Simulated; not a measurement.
# Cu2La2Se2O2, PBE +U: a self-consistent calculation at fixed positions

Program: an electronic-structure code (development build), plane waves with its own PAW datasets. The cell is strained, with displaced atoms. It was generated, and needn't be a real material.

## Input

Lengths are in Å, energies in eV and positions fractional. Keys for the starting density, mixing and convergence are left out.

```yaml
crystal:
  lattice:
    - [4.104741, -0.12797, -0.092513]
    - [-0.12797, 4.07327, -0.093283]
    - [-0.200112, -0.201779, 8.456676]
  atoms:
    - { symbol: Cu, position: [0.255643, 0.747089, 0.497627] }
    - { symbol: Cu, position: [0.754847, 0.27093, 0.491675] }
    - { symbol: La, position: [0.262331, 0.225317, 0.138579] }
    - { symbol: La, position: [0.752138, 0.763547, 0.864064] }
    - { symbol: Se, position: [0.247351, 0.256192, 0.674802] }
    - { symbol: Se, position: [0.763147, 0.740402, 0.322377] }
    - { symbol: O, position: [0.242771, 0.761037, 0.990397] }
    - { symbol: O, position: [0.735286, 0.251071, 0.996438] }
kpoints:
  mp_grid: { grid: [5, 5, 2], shift: [0.5, 0.0, 0.5] }
magnetization:
  spin_polarized: true
scf:
  occupations: { method: fermi_dirac }
hamiltonian:
  pseudopotentials: { kind: paw }
  xc: pbe
  hubbard:
    projectors: all-electron-ortho-atomic
    sites: [{ species: Cu, l: d, u_eff: 2.49 }]
basis:
  ecutwfc: 420
```

## Result

- Free energy: -37833.7261 eV per cell, -4729.2158 eV per atom (its zero depends on the PAW datasets)
- Energy extrapolated to zero smearing: -37833.7261 eV per cell
- Valence electrons: 104
- k-points at the start of the run: 25
- Spin: collinear, with every site's spin moment under 0.01 μB

Electrons near each atom are the smooth valence density's integral over a sphere (radii in Å: Cu 1.40, La 1.40, Se 1.40, O 0.95). The spheres may overlap, only waves up to 11 Å⁻¹ are summed, and the values aren't ionic charges.

| Atom | Electrons |
|---|---|
| Cu 1 | 18.54 |
| Cu 2 | 18.54 |
| La 3 | 8.33 |
| La 4 | 8.39 |
| Se 5 | 15.17 |
| Se 6 | 15.20 |
| O 7 | 5.75 |
| O 8 | 5.73 |

Long-wave Fourier components of the smooth valence density, as its integral over the cell times exp(-iG·r), in electrons:

| h k l | d, Å | Re | Im |
|---|---|---|---|
| 0 0 1 | 8.443 | -26.1 | -0.94 |
| 0 0 2 | 4.221 | 25.8 | 2.85 |
| 1 0 0 | 4.095 | 0.54 | -0.03 |
| 0 1 0 | 4.064 | -1.93 | 0.16 |
| 1 0 -1 | 3.757 | -15.4 | 0.69 |
| 0 1 -1 | 3.734 | -8.86 | 0.06 |
| 1 0 1 | 3.616 | 13.5 | -0.05 |
| 0 1 1 | 3.594 | 17.0 | 0.22 |
| 1 0 -2 | 3.013 | 25.4 | -1.18 |
| 0 1 -2 | 3.002 | 23.3 | 0.59 |
| 1 -1 0 | 2.982 | -8.56 | -3.25 |
| 1 0 2 | 2.871 | -25.9 | 0.69 |
| 0 1 2 | 2.858 | -24.7 | -0.61 |
| 0 0 3 | 2.814 | -5.18 | -1.08 |

This state isn't known to be the ground state.
